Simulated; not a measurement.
# O2NaCu, a composed functional: a self-consistent calculation at fixed positions

Program: an electronic-structure code (development build), plane waves with its own PAW datasets. The cell matches entry 1527508 of the Crystallography Open Database, at 0.992 times its volume per atom.

## Input

Lengths are in Å, energies in eV and positions fractional. Keys for the starting density, mixing and convergence are left out.

```yaml
crystal:
  lattice:
    - [2.74058559, 0.0, 0.0]
    - [-4.11123741, 5.23196538, 0.0]
    - [-1.3717688, -0.03347942, 3.1682785]
  atoms:
    - { symbol: O, position: [0.805, 0.23, 0.92] }
    - { symbol: O, position: [0.195, 0.77, 0.08] }
    - { symbol: Na, position: [0.5, 0.5, 0.5] }
    - { symbol: Cu, position: [0.0, 0.0, 0.0], spin: 1.0 }
kpoints:
  mp_grid: { grid: [5, 2, 3], shift: [0, 0, 0] }
magnetization:
  spin_polarized: true
scf:
  occupations: { method: gaussian, width: 0.028 }
hamiltonian:
  pseudopotentials: { kind: paw }
  xc:
    exchange: pbe
    correlation: pbe
    exx: { coeff: 0.45, omega: 0.34 }
basis:
  ecutwfc: 420
```

## Result

The hybrid ran on the mesh above. Its free energy and density were then corrected to a 9×4×6 mesh, by adding the change that a PBE run showed between the two meshes.

- Free energy: -9242.7161 eV per cell, -2310.6790 eV per atom (its zero depends on the PAW datasets)
- Valence electrons: 40
- k-points at the start of the run: 16
- Spin: collinear, with every site's spin moment under 0.01 μB

Electrons near each atom are the smooth valence density's integral over a sphere (radii in Å: O 0.95, Na 1.40, Cu 1.40). The spheres may overlap, only waves up to 11 Å⁻¹ are summed, and the values aren't ionic charges.

| Atom | Electrons |
|---|---|
| O 1 | 5.71 |
| O 2 | 5.71 |
| Na 3 | 8.46 |
| Cu 4 | 19.74 |

Long-wave Fourier components of the smooth valence density, as its integral over the cell times exp(-iG·r), in electrons:

| h k l | d, Å | Re | Im |
|---|---|---|---|
| 0 1 0 | 5.232 | 10.5 | 0.00 |
| 0 0 1 | 3.168 | 16.0 | 0.00 |
| 0 1 -1 | 2.723 | 17.0 | 0.00 |
| 0 1 1 | 2.697 | 24.9 | 0.00 |
| 0 2 0 | 2.616 | 11.8 | 0.00 |
| 1 -1 -1 | 2.448 | 2.55 | 0.00 |
| 1 -2 0 | 2.448 | 2.55 | 0.00 |
| 1 -2 -1 | 2.444 | 12.2 | 0.00 |
| 1 -1 0 | 2.443 | 12.2 | 0.00 |
| 1 0 -1 | 2.044 | 21.8 | 0.00 |
| 1 -3 0 | 2.044 | 21.7 | 0.00 |
| 1 -3 -1 | 2.036 | 8.22 | 0.00 |
| 1 0 0 | 2.036 | 8.22 | 0.00 |
| 0 2 -1 | 2.028 | 0.17 | 0.00 |

This state isn't known to be the ground state.
